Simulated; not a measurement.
# Sb2Be2NaMg, a composed functional: a self-consistent calculation at fixed positions

Program: an electronic-structure code (development build), plane waves with its own PAW datasets. The cell is a crystal's, with a point defect. It was generated, and needn't be a real material.

## Input

Lengths are in Å, energies in eV and positions fractional. Keys for the starting density, mixing and convergence are left out.

```yaml
crystal:
  lattice:
    - [4.101936, -0.01069, 0.000845]
    - [-2.060226, 3.568261, 0.000326]
    - [0.001901, 0.001944, 9.251401]
  atoms:
    - { symbol: Sb, position: [0.395548, 0.679411, 0.240769] }
    - { symbol: Sb, position: [0.647365, 0.308523, 0.747662] }
    - { symbol: Be, position: [0.379072, 0.661737, 0.740494] }
    - { symbol: Be, position: [0.662696, 0.342709, 0.2453] }
    - { symbol: Na, position: [0.049267, 0.016011, 0.003809] }
    - { symbol: Mg, position: [0.039711, 0.970598, 0.493691] }
kpoints:
  mp_grid: { grid: [5, 5, 2], shift: [0.0, 0.0, 0.0] }
magnetization:
  spin_polarized: false
scf:
  occupations: { method: fermi_dirac, width: 0.0168 }
  lower_state_search: "off"
hamiltonian:
  pseudopotentials: { kind: paw }
  xc: { exchange: r2scan, correlation: pbe }
basis:
  ecutwfc: 500
```

## Result

- Free energy: -16599.2860 eV per cell, -2766.5477 eV per atom (its zero depends on the PAW datasets)
- Energy extrapolated to zero smearing: -16599.2852 eV per cell
- Valence electrons: 53
- k-points at the start of the run: 26
- Spin: not polarised

Electrons near each atom are the smooth valence density's integral over a sphere (radii in Å: Sb 1.40, Be 1.31, Na 1.40, Mg 1.40). The spheres may overlap, only waves up to 11 Å⁻¹ are summed, and the values aren't ionic charges.

| Atom | Electrons |
|---|---|
| Sb 1 | 13.34 |
| Sb 2 | 13.33 |
| Be 3 | 1.95 |
| Be 4 | 1.98 |
| Na 5 | 8.23 |
| Mg 6 | 8.59 |

Long-wave Fourier components of the smooth valence density, as its integral over the cell times exp(-iG·r), in electrons:

| h k l | d, Å | Re | Im |
|---|---|---|---|
| 0 0 1 | 9.251 | -0.31 | -0.56 |
| 0 0 2 | 4.626 | -9.98 | -1.64 |
| 1 -1 0 | 3.563 | 5.65 | -3.27 |
| 0 1 0 | 3.563 | 5.47 | 0.38 |
| 1 0 0 | 3.547 | -1.18 | -1.96 |
| 0 1 1 | 3.325 | 16.1 | -1.22 |
| 1 -1 1 | 3.325 | 16.3 | -1.09 |
| 1 -1 -1 | 3.325 | -16.1 | 5.62 |
| 0 1 -1 | 3.324 | -17.1 | -1.70 |
| 1 0 1 | 3.312 | -13.4 | 0.55 |
| 1 0 -1 | 3.311 | 11.8 | -1.95 |
| 0 0 3 | 3.084 | -1.53 | -1.47 |
| 0 1 2 | 2.823 | 20.8 | 1.67 |
| 1 -1 2 | 2.823 | 19.9 | -4.73 |

This state isn't known to be the ground state.
